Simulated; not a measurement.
# S4Cu2, r2SCANh: a self-consistent calculation at fixed positions

Program: an electronic-structure code (development build), plane waves with its own PAW datasets. The cell is a known structure type with other elements put in, at an estimated volume. It was generated, and needn't be a real material.

## Input

Lengths are in Å, energies in eV and positions fractional. Keys for the starting density, mixing and convergence are left out.

```yaml
crystal:
  lattice:
    - [3.63202789, 0.0, 0.0]
    - [0.0, 3.63202789, 0.0]
    - [0.0, 0.0, 7.41022559]
  atoms:
    - { symbol: S, position: [0.0, 0.0, 0.0], spin: 0.0 }
    - { symbol: S, position: [0.5, 0.5, 0.0], spin: 0.0 }
    - { symbol: S, position: [0.5, 0.0, 0.63], spin: 0.0 }
    - { symbol: S, position: [0.0, 0.5, 0.37], spin: 0.0 }
    - { symbol: Cu, position: [0.5, 0.0, 0.27], spin: 1.0 }
    - { symbol: Cu, position: [0.0, 0.5, 0.73], spin: -1.0 }
kpoints:
  mp_grid: { grid: [5, 5, 3], shift: [0, 0, 0] }
magnetization:
  spin_polarized: true
scf:
  occupations: { method: fermi_dirac }
hamiltonian:
  pseudopotentials: { kind: paw }
  xc: r2scanh
basis:
  ecutwfc: 500
```

## Result

- Free energy: -16879.7681 eV per cell, -2813.2947 eV per atom (its zero depends on the PAW datasets)
- Energy extrapolated to zero smearing: -16879.7419 eV per cell
- Valence electrons: 62
- k-points at the start of the run: 12
- Spin: collinear
- Total spin moment of the cell: about -3.1 μB

Electrons near each atom are the smooth valence density's integral over a sphere (radii in Å: S 1.32, Cu 1.40). The spheres may overlap, only waves up to 11 Å⁻¹ are summed, and the values aren't ionic charges. The spin moments are the program's own, from other spheres that don't overlap.

| Atom | Electrons | Spin moment, μB |
|---|---|---|
| S 1 | 5.16 | -0.21 |
| S 2 | 5.16 | -0.21 |
| S 3 | 5.09 | -0.86 |
| S 4 | 5.09 | -0.86 |
| Cu 5 | 18.23 | -0.31 |
| Cu 6 | 18.23 | -0.31 |

Long-wave Fourier components of the smooth valence density, as the integral over the cell of the density times exp(-iG·r), in electrons:

| h k l | d, Å | Re | Im |
|---|---|---|---|
| 0 0 1 | 7.410 | -1.37 | 0.00 |
| 0 0 2 | 3.705 | -24.2 | 0.00 |
| 0 1 1 | 3.261 | 0.00 | -25.6 |
| 0 1 -1 | 3.261 | 0.00 | 25.6 |
| 1 0 1 | 3.261 | 0.00 | 25.6 |
| 1 0 -1 | 3.261 | 0.00 | -25.6 |
| 0 1 2 | 2.594 | 0.00 | 2.95 |
| 0 1 -2 | 2.594 | 0.00 | -2.95 |
| 1 0 2 | 2.594 | 0.00 | -2.95 |
| 1 0 -2 | 2.594 | 0.00 | 2.95 |
| 1 1 0 | 2.568 | -26.9 | 0.00 |
| 1 -1 0 | 2.568 | -26.9 | 0.00 |
| 0 0 3 | 2.470 | 15.5 | 0.00 |
| 1 1 1 | 2.427 | 8.70 | 0.00 |

This state isn't known to be the ground state.
